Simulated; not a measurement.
# Cr2O2Br2, r2SCAN +U: a self-consistent calculation at fixed positions

Program: an electronic-structure code (development build), plane waves with its own PAW datasets. The cell matches entry 1534386 of the Crystallography Open Database, at 0.982 times its volume per atom.

## Input

Lengths are in Å, energies in eV and positions fractional. Keys for the starting density, mixing and convergence are left out.

```yaml
crystal:
  lattice:
    - [3.8398522, 0.0, 0.0]
    - [0.0, 3.21263327, 0.0]
    - [0.0, 0.0, 8.30990535]
  atoms:
    - { symbol: Cr, position: [0.25, 0.25, 0.102] }
    - { symbol: Cr, position: [0.75, 0.75, 0.898] }
    - { symbol: O, position: [0.25, 0.75, 0.965] }
    - { symbol: O, position: [0.75, 0.25, 0.035] }
    - { symbol: Br, position: [0.25, 0.75, 0.32] }
    - { symbol: Br, position: [0.75, 0.25, 0.68] }
kpoints:
  mp_grid: { grid: [5, 6, 2], shift: [0.0, 0.5, 0.0] }
magnetization:
  spin_polarized: true
scf:
  occupations: { method: fermi_dirac }
hamiltonian:
  pseudopotentials: { kind: paw }
  xc: r2scan
  hubbard: { projectors: atomic, sites: [{ species: Cr, l: d, u_eff: 6.6 }] }
basis:
  ecutwfc: 500
```

## Result

- Free energy: -13484.2346 eV per cell, -2247.3724 eV per atom (its zero depends on the PAW datasets)
- Energy extrapolated to zero smearing: -13484.2346 eV per cell
- Valence electrons: 54
- k-points at the start of the run: 18
- Spin: collinear
- Total spin moment of the cell: about 6.0 μB

Electrons near each atom are the smooth valence density's integral over a sphere (radii in Å: Cr 1.40, O 0.95, Br 1.40). The spheres may overlap, only waves up to 11 Å⁻¹ are summed, and the values aren't ionic charges. The spin moments are the program's own, from other spheres that don't overlap.

| Atom | Electrons | Spin moment, μB |
|---|---|---|
| Cr 1 | 13.87 | 2.64 |
| Cr 2 | 13.87 | 2.64 |
| O 3 | 5.84 | -0.16 |
| O 4 | 5.84 | -0.16 |
| Br 5 | 6.23 | -0.10 |
| Br 6 | 6.23 | -0.10 |

Long-wave Fourier components of the smooth valence density, as its integral over the cell times exp(-iG·r), in electrons:

| h k l | d, Å | Re | Im |
|---|---|---|---|
| 0 0 1 | 8.310 | 26.9 | 0.00 |
| 0 0 2 | 4.155 | 9.90 | 0.00 |
| 1 0 1 | 3.486 | -16.5 | 0.00 |
| 1 0 -1 | 3.486 | 16.5 | 0.00 |
| 0 1 1 | 2.997 | -7.78 | 0.00 |
| 0 1 -1 | 2.997 | 7.78 | 0.00 |
| 1 0 2 | 2.820 | -9.62 | 0.00 |
| 1 0 -2 | 2.820 | 9.62 | 0.00 |
| 0 0 3 | 2.770 | 5.45 | 0.00 |
| 0 1 2 | 2.542 | -22.3 | 0.00 |
| 0 1 -2 | 2.542 | 22.3 | 0.00 |
| 1 1 0 | 2.464 | -4.73 | 0.00 |
| 1 -1 0 | 2.464 | 4.73 | 0.00 |
| 1 1 1 | 2.362 | -6.51 | 0.00 |

This state isn't known to be the ground state.
